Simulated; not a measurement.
# Os16Zr8, r2SCAN: a self-consistent calculation at fixed positions

Program: an electronic-structure code (development build), plane waves with its own PAW datasets. The cell is a slab in vacuum. It was generated, and needn't be a real material.

## Input

Lengths are in Å, energies in eV and positions fractional. Keys for the starting density, mixing and convergence are left out.

```yaml
crystal:
  lattice:
    - [8.556545, 0.0, 0.0]
    - [-0.018028, -5.29783, 0.0]
    - [0.0, 0.0, 25.39230939]
  atoms:
    - { symbol: Os, position: [0.256799, 0.862106, 0.39874086] }
    - { symbol: Os, position: [0.240498, 0.360968, 0.57458658] }
    - { symbol: Os, position: [0.755066, 0.080834, 0.42253072] }
    - { symbol: Os, position: [0.760417, 0.632371, 0.60586043] }
    - { symbol: Os, position: [0.252563, 0.361371, 0.39508354] }
    - { symbol: Os, position: [0.254523, 0.84826, 0.57566897] }
    - { symbol: Os, position: [0.756597, 0.373771, 0.33607167] }
    - { symbol: Os, position: [0.757518, 0.859033, 0.51471983] }
    - { symbol: Os, position: [0.22712, 0.619343, 0.48675649] }
    - { symbol: Os, position: [0.26737, 0.078929, 0.66525298] }
    - { symbol: Os, position: [0.769373, 0.894055, 0.33474702] }
    - { symbol: Os, position: [0.747805, 0.336138, 0.51126869] }
    - { symbol: Zr, position: [0.060323, 0.131302, 0.48602312] }
    - { symbol: Zr, position: [0.094991, 0.586046, 0.66095285] }
    - { symbol: Zr, position: [0.55214, 0.641296, 0.42812236] }
    - { symbol: Zr, position: [0.557878, 0.10314, 0.59814597] }
    - { symbol: Zr, position: [0.452059, 0.103498, 0.47986893] }
    - { symbol: Zr, position: [0.449409, 0.612964, 0.66118332] }
    - { symbol: Zr, position: [0.954324, 0.595667, 0.42696486] }
    - { symbol: Zr, position: [0.936954, 0.149222, 0.60572862] }
    - { symbol: Os, position: [0.990007, 0.153107, 0.36729177] }
    - { symbol: Os, position: [0.017462, 0.605604, 0.54624035] }
    - { symbol: Os, position: [0.516805, 0.164038, 0.36201822] }
    - { symbol: Os, position: [0.504278, 0.595537, 0.54730213] }
kpoints:
  mp_grid: { grid: [2, 4, 1], shift: [0.5, 0.0, 0.0] }
magnetization:
  spin_polarized: false
scf:
  occupations: { method: fermi_dirac }
  lower_state_search: "off"
hamiltonian:
  pseudopotentials: { kind: paw }
  xc: r2scan
efield:
  axis: 3
  dipole_correction: true
basis:
  ecutwfc: 500
```

## Result

- Free energy: -215910.4697 eV per cell, -8996.2696 eV per atom (its zero depends on the PAW datasets)
- Energy extrapolated to zero smearing: -215909.9861 eV per cell
- Valence electrons: 352
- k-points at the start of the run: 4
- Spin: not polarised

Electrons near each atom are the smooth valence density's integral over a sphere (radii in Å: Os 1.40, Zr 1.40). The spheres may overlap, only waves up to 11 Å⁻¹ are summed, and the values aren't ionic charges.

| Atom | Electrons |
|---|---|
| Os 1 | 14.83 |
| Os 2 | 15.21 |
| Os 3 | 15.24 |
| Os 4 | 14.79 |
| Os 5 | 14.88 |
| Os 6 | 15.18 |
| Os 7 | 14.99 |
| Os 8 | 15.05 |
| Os 9 | 15.28 |
| Os 10 | 14.69 |
| Os 11 | 14.94 |
| Os 12 | 15.01 |
| Zr 13 | 10.01 |
| Zr 14 | 9.97 |
| Zr 15 | 9.93 |
| Zr 16 | 9.94 |
| Zr 17 | 9.98 |
| Zr 18 | 9.89 |
| Zr 19 | 9.99 |
| Zr 20 | 9.90 |
| Os 21 | 15.08 |
| Os 22 | 15.34 |
| Os 23 | 14.87 |
| Os 24 | 14.99 |

Long-wave Fourier components of the smooth valence density, as its integral over the cell times exp(-iG·r), in electrons:

| h k l | d, Å | Re | Im |
|---|---|---|---|
| 0 0 1 | 25.392 | -279 | -8.05 |
| 0 0 2 | 12.696 | 117 | 7.48 |
| 1 0 0 | 8.556 | 2.80 | -0.78 |
| 0 0 3 | 8.464 | 21.7 | 4.41 |
| 1 0 1 | 8.108 | 31.9 | -0.68 |
| 1 0 -1 | 8.108 | -37.9 | 5.02 |
| 1 0 2 | 7.096 | -28.2 | -0.87 |
| 1 0 -2 | 7.096 | 34.5 | -6.33 |
| 0 0 4 | 6.348 | -65.0 | -21.9 |
| 1 0 3 | 6.017 | -8.18 | 0.16 |
| 1 0 -3 | 6.017 | 3.21 | 0.18 |
| 0 1 0 | 5.298 | -2.27 | -4.52 |
| 0 1 1 | 5.186 | -16.4 | -19.1 |
| 0 1 -1 | 5.186 | 28.8 | 17.0 |

This state isn't known to be the ground state.
